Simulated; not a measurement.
# Ag3PtSi4La2, r2SCAN: a self-consistent calculation at fixed positions

Program: an electronic-structure code (development build), plane waves with its own PAW datasets. The cell is a crystal's, with a point defect. It was generated, and needn't be a real material.

## Input

Lengths are in Å, energies in eV and positions fractional. Keys for the starting density, mixing and convergence are left out.

```yaml
crystal:
  lattice:
    - [0.089285, 8.600292, 0.055334]
    - [4.356137, 0.044642, 0.017347]
    - [2.178902, 2.138125, -5.51323]
  atoms:
    - { symbol: Ag, position: [0.384627, 0.230159, 0.529668] }
    - { symbol: Ag, position: [0.891435, 0.207257, 0.477191] }
    - { symbol: Ag, position: [0.115215, 0.775136, 0.471527] }
    - { symbol: Pt, position: [0.606507, 0.782067, 0.471402] }
    - { symbol: Si, position: [0.181398, 0.378213, 0.277679] }
    - { symbol: Si, position: [0.664456, 0.417955, 0.284287] }
    - { symbol: Si, position: [0.290203, 0.638037, 0.752125] }
    - { symbol: Si, position: [0.816161, 0.650289, 0.772752] }
    - { symbol: La, position: [0.980241, 0.959381, 0.02992] }
    - { symbol: La, position: [0.511936, 0.988532, 0.998619] }
kpoints:
  mp_grid: { grid: [3, 5, 3], shift: [0.5, 0.5, 0.0] }
magnetization:
  spin_polarized: false
scf:
  occupations: { method: gaussian, width: 0.0122 }
  lower_state_search: "off"
hamiltonian:
  pseudopotentials: { kind: paw }
  xc: r2scan
basis:
  ecutwfc: 500
```

## Result

- Free energy: -50437.9899 eV per cell, -5043.7990 eV per atom (its zero depends on the PAW datasets)
- Energy extrapolated to zero smearing: -50437.9896 eV per cell
- Valence electrons: 113
- k-points at the start of the run: 23
- Spin: not polarised

Electrons near each atom are the smooth valence density's integral over a sphere (radii in Å: Ag 1.40, Pt 1.40, Si 1.40, La 1.40). The spheres may overlap, only waves up to 11 Å⁻¹ are summed, and the values aren't ionic charges.

| Atom | Electrons |
|---|---|
| Ag 1 | 18.38 |
| Ag 2 | 18.35 |
| Ag 3 | 18.39 |
| Pt 4 | 17.16 |
| Si 5 | 3.45 |
| Si 6 | 3.72 |
| Si 7 | 3.27 |
| Si 8 | 3.27 |
| La 9 | 8.15 |
| La 10 | 8.12 |

Long-wave Fourier components of the smooth valence density, as its integral over the cell times exp(-iG·r), in electrons:

| h k l | d, Å | Re | Im |
|---|---|---|---|
| 1 0 0 | 8.049 | 0.91 | -0.50 |
| 1 0 1 | 5.566 | 2.64 | -1.37 |
| 0 0 1 | 5.535 | -49.5 | -6.34 |
| 0 1 0 | 4.064 | 17.0 | 1.59 |
| 0 1 1 | 4.042 | 1.81 | 2.44 |
| 2 0 0 | 4.025 | 16.1 | 1.23 |
| 2 0 1 | 3.991 | -8.97 | -3.06 |
| 1 0 -1 | 3.957 | -4.06 | 7.73 |
| 1 1 1 | 3.850 | -6.14 | -4.73 |
| 1 -1 0 | 3.797 | 1.01 | 0.61 |
| 1 1 0 | 3.479 | 1.54 | 3.99 |
| 1 -1 -1 | 3.414 | -4.06 | -1.57 |
| 2 1 1 | 3.092 | -36.6 | -4.10 |
| 2 -1 0 | 3.029 | -34.0 | 1.13 |

This state isn't known to be the ground state.
